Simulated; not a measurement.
# Si4As8, PBE: a self-consistent calculation at fixed positions

Program: an electronic-structure code (development build), plane waves with its own PAW datasets. The cell matches entry 1535843 of the Crystallography Open Database, at 1.004 times its volume per atom.

## Input

Lengths are in Å, energies in eV and positions fractional. Keys for the starting density, mixing and convergence are left out.

```yaml
crystal:
  lattice:
    - [6.030868, 0.0, 0.0]
    - [0.0, 6.030868, 0.0]
    - [0.0, 0.0, 6.030868]
  atoms:
    - { symbol: Si, position: [0.0, 0.0, 0.0] }
    - { symbol: Si, position: [0.5, 0.0, 0.5] }
    - { symbol: Si, position: [0.5, 0.5, 0.0] }
    - { symbol: Si, position: [0.0, 0.5, 0.5] }
    - { symbol: As, position: [0.3842, 0.3842, 0.3842] }
    - { symbol: As, position: [0.1158, 0.6158, 0.8842] }
    - { symbol: As, position: [0.8842, 0.1158, 0.6158] }
    - { symbol: As, position: [0.6158, 0.8842, 0.1158] }
    - { symbol: As, position: [0.6158, 0.6158, 0.6158] }
    - { symbol: As, position: [0.8842, 0.3842, 0.1158] }
    - { symbol: As, position: [0.1158, 0.8842, 0.3842] }
    - { symbol: As, position: [0.3842, 0.1158, 0.8842] }
kpoints:
  mp_grid: { grid: [3, 3, 3], shift: [0.5, 0.5, 0.5] }
magnetization:
  spin_polarized: false
scf:
  occupations: { method: fermi_dirac }
  lower_state_search: "off"
hamiltonian:
  pseudopotentials: { kind: paw }
  xc: pbe
basis:
  ecutwfc: 420
```

## Result

- Free energy: -41391.8214 eV per cell, -3449.3185 eV per atom (its zero depends on the PAW datasets)
- Energy extrapolated to zero smearing: -41391.7715 eV per cell
- Valence electrons: 136
- k-points at the start of the run: 4
- Spin: not polarised

Electrons near each atom are the smooth valence density's integral over a sphere (radii in Å: Si 1.40, As 1.40). The spheres may overlap, only waves up to 11 Å⁻¹ are summed, and the values aren't ionic charges.

| Atom | Electrons |
|---|---|
| Si 1 | 3.46 |
| Si 2 | 3.46 |
| Si 3 | 3.46 |
| Si 4 | 3.46 |
| As 5 | 14.20 |
| As 6 | 14.20 |
| As 7 | 14.20 |
| As 8 | 14.20 |
| As 9 | 14.20 |
| As 10 | 14.20 |
| As 11 | 14.20 |
| As 12 | 14.20 |

Long-wave Fourier components of the smooth valence density, as its integral over the cell times exp(-iG·r), in electrons:

| h k l | d, Å | Re | Im |
|---|---|---|---|
| 1 1 1 | 3.482 | -30.5 | 0.00 |
| 1 1 -1 | 3.482 | -30.5 | 0.00 |
| 1 -1 1 | 3.482 | -30.5 | 0.00 |
| 1 -1 -1 | 3.482 | -30.5 | 0.00 |
| 0 0 2 | 3.015 | 13.6 | 0.00 |
| 0 2 0 | 3.015 | 13.6 | 0.00 |
| 2 0 0 | 3.015 | 13.6 | 0.00 |
| 0 2 1 | 2.697 | 49.3 | 0.00 |
| 0 2 -1 | 2.697 | -49.3 | 0.00 |
| 1 0 2 | 2.697 | 49.3 | 0.00 |
| 1 0 -2 | 2.697 | -49.3 | 0.00 |
| 2 1 0 | 2.697 | 49.3 | 0.00 |
| 2 -1 0 | 2.697 | -49.3 | 0.00 |
| 1 1 2 | 2.462 | -34.3 | 0.00 |

This state isn't known to be the ground state.
